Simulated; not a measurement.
# Ag2K2Se2, PBE with spin-orbit coupling: a self-consistent calculation at fixed positions

Program: an electronic-structure code (development build), plane waves with its own PAW datasets. The cell is a crystal's, with a point defect. It was generated, and needn't be a real material. It carries a charge of -2 e.

## Input

Lengths are in Å, energies in eV and positions fractional. Keys for the starting density, mixing and convergence are left out.

```yaml
crystal:
  lattice:
    - [4.493817, -0.025597, 0.123014]
    - [-0.025597, 4.407403, -0.184279]
    - [0.206566, -0.309443, 7.882078]
  atoms:
    - { symbol: Ag, position: [0.005854, 0.993827, 0.001215] }
    - { symbol: K, position: [0.5019, 0.505663, 0.996986] }
    - { symbol: Se, position: [0.000889, 0.497135, 0.216089] }
    - { symbol: Se, position: [0.502159, 0.992331, 0.781191] }
    - { symbol: Ag, position: [0.004691, 0.507715, 0.659643] }
    - { symbol: K, position: [0.500401, 0.99636, 0.342295] }
kpoints:
  mp_grid: { grid: [4, 4, 3], shift: [0.5, 0.0, 0.5] }
magnetization:
  noncollinear: true
  spin_orbit: true
scf:
  occupations: { method: methfessel_paxton, width: 0.1327 }
hamiltonian:
  pseudopotentials: { kind: paw_fr }
  xc: pbe
total_charge: -2
basis:
  ecutwfc: 420
```

## Result

- Free energy: -29183.3682 eV per cell, -4863.8947 eV per atom (its zero depends on the PAW datasets)
- Energy extrapolated to zero smearing: -29183.3682 eV per cell
- Valence electrons: 90
- k-points at the start of the run: 24
- Spin: spinor wavefunctions, with every site's spin moment under 0.01 μB

Electrons near each atom are the smooth valence density's integral over a sphere (radii in Å: Ag 1.40, K 1.40, Se 1.40). The spheres may overlap, only waves up to 11 Å⁻¹ are summed, and the values aren't ionic charges.

| Atom | Electrons |
|---|---|
| Ag 1 | 18.17 |
| K 2 | 8.18 |
| Se 3 | 15.21 |
| Se 4 | 15.12 |
| Ag 5 | 18.03 |
| K 6 | 7.92 |

Long-wave Fourier components of the smooth valence density, as the integral over the cell of the density times exp(-iG·r), in electrons:

| h k l | d, Å | Re | Im |
|---|---|---|---|
| 0 0 1 | 7.854 | 18.0 | 8.51 |
| 1 0 0 | 4.489 | 18.2 | -0.84 |
| 0 1 0 | 4.397 | -0.23 | 2.11 |
| 1 0 1 | 3.989 | 4.30 | -7.73 |
| 0 1 -1 | 3.975 | 14.4 | -6.54 |
| 0 0 2 | 3.927 | -10.9 | -8.30 |
| 1 0 -1 | 3.811 | 3.94 | 7.23 |
| 0 1 1 | 3.711 | 11.5 | 7.31 |
| 1 -1 0 | 3.154 | -22.6 | 0.00 |
| 1 1 0 | 3.128 | -22.4 | 0.16 |
| 0 1 -2 | 3.054 | 10.8 | -24.7 |
| 1 0 2 | 3.036 | 4.00 | -25.8 |
| 1 -1 1 | 3.028 | 22.8 | -7.15 |
| 1 1 -1 | 2.927 | 23.0 | 5.65 |

This state isn't known to be the ground state.
